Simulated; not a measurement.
# Pd2Cu6Be3Se3, r2SCAN: a self-consistent calculation at fixed positions

Program: an electronic-structure code (development build), plane waves with its own PAW datasets. The cell is a stack of two films. It was generated, and needn't be a real material.

## Input

Lengths are in Å, energies in eV and positions fractional. Keys for the starting density, mixing and convergence are left out.

```yaml
crystal:
  lattice:
    - [3.730753, 0.04548, 0.036081]
    - [-0.04548, -3.712169, -0.043973]
    - [0.151531, 0.184676, 15.612046]
  atoms:
    - { symbol: Pd, position: [0.422807, 0.202301, 0.060231] }
    - { symbol: Pd, position: [0.439047, 0.193341, 0.309988] }
    - { symbol: Cu, position: [0.927084, 0.720345, 0.057624] }
    - { symbol: Cu, position: [0.920324, 0.717824, 0.309346] }
    - { symbol: Cu, position: [0.948162, 0.212698, 0.190427] }
    - { symbol: Cu, position: [0.929636, 0.203868, 0.43481] }
    - { symbol: Cu, position: [0.441995, 0.71766, 0.189571] }
    - { symbol: Cu, position: [0.446398, 0.701033, 0.435493] }
    - { symbol: Be, position: [0.66566, 0.429015, 0.544669] }
    - { symbol: Be, position: [0.168164, 0.911989, 0.708732] }
    - { symbol: Be, position: [0.643396, 0.457447, 0.870724] }
    - { symbol: Se, position: [0.644773, 0.945002, 0.624241] }
    - { symbol: Se, position: [0.150681, 0.419729, 0.788035] }
    - { symbol: Se, position: [0.657525, 0.937827, 0.949897] }
kpoints:
  mp_grid: { grid: [5, 5, 2], shift: [0.5, 0.5, 0.0] }
magnetization:
  spin_polarized: false
scf:
  occupations: { method: gaussian, width: 0.0108 }
  lower_state_search: "off"
hamiltonian:
  pseudopotentials: { kind: paw }
  xc: r2scan
basis:
  ecutwfc: 500
```

## Result

- Free energy: -70474.9970 eV per cell, -5033.9284 eV per atom (its zero depends on the PAW datasets)
- Energy extrapolated to zero smearing: -70474.9968 eV per cell
- Valence electrons: 204
- k-points at the start of the run: 26
- Spin: not polarised

Electrons near each atom are the smooth valence density's integral over a sphere (radii in Å: Pd 1.40, Cu 1.40, Be 1.31, Se 1.40). The spheres may overlap, only waves up to 11 Å⁻¹ are summed, and the values aren't ionic charges.

| Atom | Electrons |
|---|---|
| Pd 1 | 17.61 |
| Pd 2 | 17.44 |
| Cu 3 | 18.75 |
| Cu 4 | 18.64 |
| Cu 5 | 18.60 |
| Cu 6 | 18.58 |
| Cu 7 | 18.60 |
| Cu 8 | 18.55 |
| Be 9 | 1.99 |
| Be 10 | 2.01 |
| Be 11 | 2.03 |
| Se 12 | 15.27 |
| Se 13 | 15.28 |
| Se 14 | 15.72 |

Long-wave Fourier components of the smooth valence density, as its integral over the cell times exp(-iG·r), in electrons:

| h k l | d, Å | Re | Im |
|---|---|---|---|
| 0 0 1 | 15.607 | 6.49 | -62.0 |
| 0 0 2 | 7.803 | -2.51 | 2.56 |
| 0 0 3 | 5.202 | 8.76 | -21.2 |
| 0 0 4 | 3.902 | 3.57 | 6.10 |
| 1 0 0 | 3.729 | -4.36 | 14.9 |
| 0 1 0 | 3.711 | 14.1 | 8.38 |
| 1 0 1 | 3.643 | 5.48 | -3.98 |
| 0 1 -1 | 3.629 | -3.82 | 3.07 |
| 1 0 -1 | 3.612 | 0.56 | 1.13 |
| 0 1 1 | 3.591 | 5.65 | 0.97 |
| 1 0 2 | 3.390 | -7.36 | 23.2 |
| 0 1 -2 | 3.382 | 11.9 | 18.6 |
| 1 0 -2 | 3.340 | -16.2 | 12.1 |
| 0 1 2 | 3.321 | 19.9 | -1.90 |

This state isn't known to be the ground state.
